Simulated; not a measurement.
# H2Si2Ga2Ca2, RPBE: a self-consistent calculation at fixed positions

Program: an electronic-structure code (development build), plane waves with its own PAW datasets. The cell is a slab in vacuum. It was generated, and needn't be a real material.

## Input

Lengths are in Å, energies in eV and positions fractional. Keys for the starting density, mixing and convergence are left out.

```yaml
crystal:
  lattice:
    - [4.13394, 0.0, 0.0]
    - [0.268314, 4.91626, 0.0]
    - [0.0, 0.0, 23.0757234]
  atoms:
    - { symbol: H, position: [0.074132, 0.924565, 0.42175823] }
    - { symbol: H, position: [0.572456, 0.930777, 0.57873913] }
    - { symbol: Si, position: [0.576706, 0.435541, 0.36835248] }
    - { symbol: Si, position: [0.064568, 0.440032, 0.52625315] }
    - { symbol: Ga, position: [0.06953, 0.558293, 0.42086832] }
    - { symbol: Ga, position: [0.564843, 0.563948, 0.57711048] }
    - { symbol: Ca, position: [0.565304, 0.00428, 0.47193716] }
    - { symbol: Ca, position: [0.056782, 0.011264, 0.63164752] }
kpoints:
  mp_grid: { grid: [4, 4, 1], shift: [0.0, 0.0, 0.0] }
magnetization:
  spin_polarized: false
scf:
  occupations: { method: fermi_dirac }
  lower_state_search: "off"
hamiltonian:
  pseudopotentials: { kind: paw }
  xc: rpbe
efield:
  axis: 3
  dipole_correction: true
basis:
  ecutwfc: 420
```

## Result

- Free energy: -12528.5355 eV per cell, -1566.0669 eV per atom (its zero depends on the PAW datasets)
- Energy extrapolated to zero smearing: -12528.4495 eV per cell
- Valence electrons: 56
- k-points at the start of the run: 10
- Spin: not polarised

Electrons near each atom are the smooth valence density's integral over a sphere (radii in Å: H 0.66, Si 1.40, Ga 1.40, Ca 1.40). The spheres may overlap, only waves up to 11 Å⁻¹ are summed, and the values aren't ionic charges.

| Atom | Electrons |
|---|---|
| H 1 | 0.64 |
| H 2 | 0.66 |
| Si 3 | 2.97 |
| Si 4 | 3.29 |
| Ga 5 | 12.18 |
| Ga 6 | 12.10 |
| Ca 7 | 8.39 |
| Ca 8 | 8.31 |

Long-wave Fourier components of the smooth valence density, as its integral over the cell times exp(-iG·r), in electrons:

| h k l | d, Å | Re | Im |
|---|---|---|---|
| 0 0 1 | 23.076 | -47.4 | 3.10 |
| 0 0 2 | 11.538 | 26.4 | -3.52 |
| 0 0 3 | 7.692 | -3.60 | 0.60 |
| 0 0 4 | 5.769 | -11.9 | 4.01 |
| 0 1 0 | 4.916 | -8.67 | 6.42 |
| 0 1 1 | 4.808 | 7.67 | -0.43 |
| 0 1 -1 | 4.808 | 8.41 | -11.3 |
| 0 0 5 | 4.615 | 17.3 | -7.65 |
| 0 1 2 | 4.523 | -5.40 | -2.15 |
| 0 1 -2 | 4.523 | -6.23 | 10.2 |
| 0 1 3 | 4.142 | 1.17 | 0.22 |
| 0 1 -3 | 4.142 | 1.47 | -2.29 |
| 1 0 0 | 4.128 | 0.04 | 0.20 |
| 1 0 1 | 4.063 | -0.04 | -3.10 |

This state isn't known to be the ground state.
